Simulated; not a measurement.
# Br6Sn2, PBE: a self-consistent calculation at fixed positions

Program: an electronic-structure code (development build), plane waves with its own PAW datasets. The cell is a known structure type with other elements put in, then strained and with its atoms displaced. It was generated, and needn't be a real material.

## Input

Lengths are in Å, energies in eV and positions fractional. Keys for the starting density, mixing and convergence are left out.

```yaml
crystal:
  lattice:
    - [6.490615, 0.042002, -0.060312]
    - [3.208706, -5.740354, -0.043714]
    - [2.151683, -0.001279, -6.24892]
  atoms:
    - { symbol: Br, position: [0.48084, 0.62878, 0.196629] }
    - { symbol: Br, position: [0.945563, 0.677262, 0.747487] }
    - { symbol: Br, position: [0.629826, 0.349254, 0.764244] }
    - { symbol: Br, position: [0.083603, 0.365569, 0.166315] }
    - { symbol: Sn, position: [0.194289, 0.645128, 0.96185] }
    - { symbol: Sn, position: [0.837689, 0.337743, 0.977055] }
    - { symbol: Br, position: [0.243183, 0.001386, 0.764765] }
    - { symbol: Br, position: [0.81219, 0.021525, 0.19715] }
kpoints:
  mp_grid: { grid: [4, 3, 3], shift: [0.5, 0.0, 0.0] }
magnetization:
  spin_polarized: false
scf:
  occupations: { method: fermi_dirac }
  lower_state_search: "off"
hamiltonian:
  pseudopotentials: { kind: paw }
  xc: pbe
basis:
  ecutwfc: 420
```

## Result

- Free energy: -28746.5495 eV per cell, -3593.3187 eV per atom (its zero depends on the PAW datasets)
- Energy extrapolated to zero smearing: -28746.5055 eV per cell
- Valence electrons: 70
- k-points at the start of the run: 18
- Spin: not polarised

Electrons near each atom are the smooth valence density's integral over a sphere (radii in Å: Br 1.40, Sn 1.40). The spheres may overlap, only waves up to 11 Å⁻¹ are summed, and the values aren't ionic charges.

| Atom | Electrons |
|---|---|
| Br 1 | 6.27 |
| Br 2 | 6.24 |
| Br 3 | 6.41 |
| Br 4 | 6.38 |
| Sn 5 | 12.66 |
| Sn 6 | 12.84 |
| Br 7 | 6.20 |
| Br 8 | 6.26 |

Long-wave Fourier components of the smooth valence density, as its integral over the cell times exp(-iG·r), in electrons:

| h k l | d, Å | Re | Im |
|---|---|---|---|
| 0 0 1 | 6.229 | 30.9 | 5.89 |
| 0 1 0 | 5.761 | -15.2 | -1.06 |
| 1 0 0 | 5.434 | 12.8 | 0.87 |
| 1 1 0 | 5.372 | 14.5 | -1.87 |
| 1 0 1 | 4.866 | 12.5 | 1.52 |
| 1 1 1 | 4.837 | 10.5 | 0.14 |
| 0 1 1 | 4.240 | -13.7 | -2.85 |
| 0 1 -1 | 4.219 | -10.7 | -0.80 |
| 1 0 -1 | 3.602 | 6.48 | -2.85 |
| 1 1 -1 | 3.578 | 9.39 | -2.57 |
| 1 -1 0 | 3.273 | -15.6 | 1.88 |
| 1 2 0 | 3.233 | -16.5 | -0.52 |
| 2 1 1 | 3.201 | 14.9 | 1.09 |
| 1 -1 1 | 3.131 | 0.72 | -0.57 |

This state isn't known to be the ground state.
